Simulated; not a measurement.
# NbSi2, PBE: a self-consistent calculation at fixed positions

Program: an electronic-structure code (development build), plane waves with its own PAW datasets. The cell is a known structure type with other elements put in, then strained and with its atoms displaced. It was generated, and needn't be a real material.

## Input

Lengths are in Å, energies in eV and positions fractional. Keys for the starting density, mixing and convergence are left out.

```yaml
crystal:
  lattice:
    - [1.79927, 3.134702, 0.048286]
    - [-1.819298, 3.146265, 0.010265]
    - [0.040698, 0.036184, 3.883459]
  atoms:
    - { symbol: Nb, position: [0.055256, 0.994665, 0.974667] }
    - { symbol: Si, position: [0.319179, 0.328717, 0.478626] }
    - { symbol: Si, position: [0.676221, 0.624842, 0.495473] }
kpoints:
  mp_grid: { grid: [6, 6, 5], shift: [0.5, 0.0, 0.0] }
magnetization:
  spin_polarized: false
scf:
  occupations: { method: fermi_dirac }
  lower_state_search: "off"
hamiltonian:
  pseudopotentials: { kind: paw }
  xc: pbe
basis:
  ecutwfc: 420
```

## Result

- Free energy: -5822.0288 eV per cell, -1940.6763 eV per atom (its zero depends on the PAW datasets)
- Energy extrapolated to zero smearing: -5821.9948 eV per cell
- Valence electrons: 21
- k-points at the start of the run: 90
- Spin: not polarised

Electrons near each atom are the smooth valence density's integral over a sphere (radii in Å: Nb 1.40, Si 1.40). The spheres may overlap, only waves up to 11 Å⁻¹ are summed, and the values aren't ionic charges.

| Atom | Electrons |
|---|---|
| Nb 1 | 11.36 |
| Si 2 | 4.41 |
| Si 3 | 4.42 |

Long-wave Fourier components of the smooth valence density, as its integral over the cell times exp(-iG·r), in electrons:

| h k l | d, Å | Re | Im |
|---|---|---|---|
| 0 0 1 | 3.882 | 4.65 | 1.07 |
| 0 1 0 | 3.144 | 5.60 | -0.01 |
| 1 1 0 | 3.140 | 5.62 | -2.47 |
| 1 0 0 | 3.126 | 5.59 | -2.48 |
| 1 0 1 | 2.468 | 5.57 | -0.94 |
| 1 1 1 | 2.464 | 5.71 | -0.68 |
| 0 1 -1 | 2.454 | 5.89 | -0.62 |
| 0 1 1 | 2.433 | 5.63 | 1.12 |
| 1 1 -1 | 2.419 | 4.91 | -2.30 |
| 1 0 -1 | 2.403 | 4.82 | -2.48 |
| 0 0 2 | 1.941 | 3.35 | 1.07 |
| 1 2 0 | 1.817 | 2.69 | -0.90 |
| 1 -1 0 | 1.809 | 2.54 | -1.08 |
| 2 1 0 | 1.807 | 2.04 | -1.88 |

This state isn't known to be the ground state.
